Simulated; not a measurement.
# Cl6K2Ti, PBE: a self-consistent calculation at fixed positions

Program: an electronic-structure code (development build), plane waves with its own PAW datasets. The cell is strained, with displaced atoms. It was generated, and needn't be a real material.

## Input

Lengths are in Å, energies in eV and positions fractional. Keys for the starting density, mixing and convergence are left out.

```yaml
crystal:
  lattice:
    - [-0.010006, 4.59611, 4.505902]
    - [5.002362, -0.322013, 4.817909]
    - [4.881407, 4.787162, -0.201058]
  atoms:
    - { symbol: Cl, position: [0.760058, 0.216136, 0.237829] }
    - { symbol: Cl, position: [0.223119, 0.777619, 0.242431] }
    - { symbol: Cl, position: [0.269943, 0.747379, 0.783201] }
    - { symbol: Cl, position: [0.742943, 0.248032, 0.745451] }
    - { symbol: Cl, position: [0.26248, 0.16876, 0.776147] }
    - { symbol: Cl, position: [0.753748, 0.788265, 0.213925] }
    - { symbol: K, position: [0.274694, 0.241294, 0.256718] }
    - { symbol: K, position: [0.73168, 0.744683, 0.757828] }
    - { symbol: Ti, position: [0.979589, 0.982876, 0.002614] }
kpoints:
  mp_grid: { grid: [4, 3, 3], shift: [0.5, 0.5, 0.5] }
magnetization:
  spin_polarized: false
scf:
  occupations: { method: methfessel_paxton, width: 0.1241 }
  lower_state_search: "off"
hamiltonian:
  pseudopotentials: { kind: paw }
  xc: pbe
total_charge: -1
basis:
  ecutwfc: 420
```

## Result

- Free energy: -12060.9703 eV per cell, -1340.1078 eV per atom (its zero depends on the PAW datasets)
- Energy extrapolated to zero smearing: -12060.9669 eV per cell
- Valence electrons: 73
- k-points at the start of the run: 18
- Spin: not polarised

Electrons near each atom are the smooth valence density's integral over a sphere (radii in Å: Cl 1.28, K 1.40, Ti 1.40). The spheres may overlap, only waves up to 11 Å⁻¹ are summed, and the values aren't ionic charges.

| Atom | Electrons |
|---|---|
| Cl 1 | 6.33 |
| Cl 2 | 6.32 |
| Cl 3 | 6.35 |
| Cl 4 | 6.28 |
| Cl 5 | 6.37 |
| Cl 6 | 6.49 |
| K 7 | 7.82 |
| K 8 | 7.84 |
| Ti 9 | 11.86 |

Long-wave Fourier components of the smooth valence density, as its integral over the cell times exp(-iG·r), in electrons:

| h k l | d, Å | Re | Im |
|---|---|---|---|
| 0 1 0 | 5.895 | 16.9 | 1.66 |
| 0 0 1 | 5.707 | 14.2 | -0.13 |
| 1 0 0 | 5.400 | 7.92 | 1.35 |
| 1 1 1 | 5.388 | 16.0 | 2.07 |
| 0 1 1 | 4.945 | 6.81 | 1.71 |
| 1 0 1 | 4.831 | 6.45 | -1.54 |
| 1 1 0 | 4.742 | 7.32 | 1.56 |
| 0 1 -1 | 3.579 | 12.3 | 3.91 |
| 1 -1 0 | 3.499 | 10.4 | -1.80 |
| 1 2 1 | 3.458 | 12.3 | 0.34 |
| 1 1 2 | 3.413 | 11.2 | 2.09 |
| 1 0 -1 | 3.387 | 10.7 | 2.93 |
| 2 1 1 | 3.218 | 9.48 | -0.63 |
| 0 2 1 | 3.034 | 9.46 | 2.02 |

This state isn't known to be the ground state.
